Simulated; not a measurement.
# La2Rb2O4, PBE: a self-consistent calculation at fixed positions

Program: an electronic-structure code (development build), plane waves with its own PAW datasets. The cell is disordered. It was generated, and needn't be a real material.

## Input

Lengths are in Å, energies in eV and positions fractional. Keys for the starting density, mixing and convergence are left out.

```yaml
crystal:
  lattice:
    - [5.682317, -0.857132, -0.842488]
    - [0.016955, 6.060215, -1.091166]
    - [-1.072387, -0.734293, 5.425498]
  atoms:
    - { symbol: La, position: [0.833955, 0.016331, 0.287026] }
    - { symbol: La, position: [0.661548, 0.748082, 0.638798] }
    - { symbol: Rb, position: [0.044971, 0.544011, 0.32992] }
    - { symbol: Rb, position: [0.409609, 0.454507, 0.947995] }
    - { symbol: O, position: [0.780869, 0.36395, 0.628259] }
    - { symbol: O, position: [0.98132, 0.185143, 0.833728] }
    - { symbol: O, position: [0.677782, 0.183025, 0.78376] }
    - { symbol: O, position: [0.324988, 0.939622, 0.407531] }
kpoints:
  mp_grid: { grid: [4, 3, 4], shift: [0.5, 0.0, 0.0] }
magnetization:
  spin_polarized: false
scf:
  occupations: { method: fermi_dirac }
  lower_state_search: "off"
hamiltonian:
  pseudopotentials: { kind: paw }
  xc: pbe
basis:
  ecutwfc: 420
```

## Result

- Free energy: -21297.6758 eV per cell, -2662.2095 eV per atom (its zero depends on the PAW datasets)
- Energy extrapolated to zero smearing: -21297.6045 eV per cell
- Valence electrons: 64
- k-points at the start of the run: 24
- Spin: not polarised

Electrons near each atom are the smooth valence density's integral over a sphere (radii in Å: La 1.40, Rb 1.40, O 0.95). The spheres may overlap, only waves up to 11 Å⁻¹ are summed, and the values aren't ionic charges.

| Atom | Electrons |
|---|---|
| La 1 | 8.25 |
| La 2 | 8.36 |
| Rb 3 | 7.58 |
| Rb 4 | 7.55 |
| O 5 | 5.52 |
| O 6 | 5.47 |
| O 7 | 5.45 |
| O 8 | 5.45 |

Long-wave Fourier components of the smooth valence density, as the integral over the cell of the density times exp(-iG·r), in electrons:

| h k l | d, Å | Re | Im |
|---|---|---|---|
| 0 1 0 | 5.709 | 0.64 | -5.18 |
| 1 0 0 | 5.372 | 2.10 | 13.7 |
| 0 0 1 | 4.952 | -7.88 | 5.74 |
| 0 1 -1 | 4.658 | -13.8 | -4.36 |
| 1 0 -1 | 4.563 | 8.08 | 2.74 |
| 1 -1 0 | 4.463 | -4.23 | 9.73 |
| 1 1 -1 | 3.821 | -0.01 | 3.17 |
| 1 1 0 | 3.525 | 5.52 | -1.94 |
| 1 -1 -1 | 3.353 | 11.0 | 2.96 |
| 1 -1 1 | 3.279 | 7.10 | 7.78 |
| 0 1 1 | 3.214 | 5.65 | -9.84 |
| 1 0 1 | 3.118 | -10.9 | -8.51 |
| 0 2 -1 | 2.978 | -2.22 | 11.5 |
| 0 2 0 | 2.854 | 3.36 | 0.38 |

This state isn't known to be the ground state.
